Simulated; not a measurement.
# Se8Y4K2Cu2, PBE: a self-consistent calculation at fixed positions

Program: an electronic-structure code (development build), plane waves with its own PAW datasets. The cell is a known structure type with other elements put in, then strained and with its atoms displaced. It was generated, and needn't be a real material.

## Input

Lengths are in Å, energies in eV and positions fractional. Keys for the starting density, mixing and convergence are left out.

```yaml
crystal:
  lattice:
    - [3.996387, -0.057947, -0.031277]
    - [2.096141, -6.836072, 0.040481]
    - [0.108294, 0.114955, -13.939386]
  atoms:
    - { symbol: Se, position: [0.23506, 0.489343, 0.396944] }
    - { symbol: Se, position: [0.752022, 0.508631, 0.877345] }
    - { symbol: Se, position: [0.713473, 0.530002, 0.602338] }
    - { symbol: Se, position: [0.274693, 0.482232, 0.107349] }
    - { symbol: "Y", position: [0.375767, 0.291115, 0.939023] }
    - { symbol: "Y", position: [0.647686, 0.732739, 0.436953] }
    - { symbol: "Y", position: [0.611085, 0.733648, 0.061236] }
    - { symbol: "Y", position: [0.370034, 0.2669, 0.568901] }
    - { symbol: Se, position: [0.002634, 0.004353, 0.993698] }
    - { symbol: Se, position: [0.014785, 0.992454, 0.499415] }
    - { symbol: K, position: [0.052661, 0.773658, 0.741031] }
    - { symbol: K, position: [0.878652, 0.215409, 0.25048] }
    - { symbol: Se, position: [0.442446, 0.132361, 0.751205] }
    - { symbol: Se, position: [0.566325, 0.877348, 0.244962] }
    - { symbol: Cu, position: [0.878685, 0.316582, 0.750659] }
    - { symbol: Cu, position: [0.143157, 0.675274, 0.249701] }
kpoints:
  mp_grid: { grid: [5, 3, 2], shift: [0.5, 0.0, 0.5] }
magnetization:
  spin_polarized: false
scf:
  occupations: { method: fermi_dirac }
  lower_state_search: "off"
hamiltonian:
  pseudopotentials: { kind: paw }
  xc: pbe
basis:
  ecutwfc: 420
```

## Result

- Free energy: -75495.5841 eV per cell, -4718.4740 eV per atom (its zero depends on the PAW datasets)
- Energy extrapolated to zero smearing: -75495.5839 eV per cell
- Valence electrons: 228
- k-points at the start of the run: 15
- Spin: not polarised

Electrons near each atom are the smooth valence density's integral over a sphere (radii in Å: Se 1.40, Y 1.40, K 1.40, Cu 1.40). The spheres may overlap, only waves up to 11 Å⁻¹ are summed, and the values aren't ionic charges.

| Atom | Electrons |
|---|---|
| Se 1 | 15.30 |
| Se 2 | 15.43 |
| Se 3 | 15.27 |
| Se 4 | 15.31 |
| Y 5 | 9.02 |
| Y 6 | 9.03 |
| Y 7 | 8.92 |
| Y 8 | 8.94 |
| Se 9 | 15.12 |
| Se 10 | 15.16 |
| K 11 | 7.88 |
| K 12 | 7.89 |
| Se 13 | 15.31 |
| Se 14 | 15.25 |
| Cu 15 | 18.98 |
| Cu 16 | 18.74 |

Long-wave Fourier components of the smooth valence density, as its integral over the cell times exp(-iG·r), in electrons:

| h k l | d, Å | Re | Im |
|---|---|---|---|
| 0 0 1 | 13.937 | -1.11 | 1.97 |
| 0 0 2 | 6.968 | -13.9 | -0.25 |
| 0 1 0 | 6.804 | -26.3 | 0.57 |
| 0 1 -1 | 6.155 | -47.3 | -2.08 |
| 0 1 1 | 6.074 | 48.0 | -4.53 |
| 0 1 -2 | 4.910 | 4.15 | 2.82 |
| 0 1 2 | 4.828 | 8.32 | 1.02 |
| 0 0 3 | 4.646 | -4.83 | -0.36 |
| 0 1 -3 | 3.867 | 18.8 | -3.21 |
| 1 1 0 | 3.864 | 4.09 | 2.34 |
| 0 1 3 | 3.807 | -11.6 | 2.15 |
| 1 0 0 | 3.803 | 11.8 | -0.04 |
| 1 1 1 | 3.733 | 36.2 | -1.24 |
| 1 1 -1 | 3.713 | -31.7 | 2.09 |

This state isn't known to be the ground state.
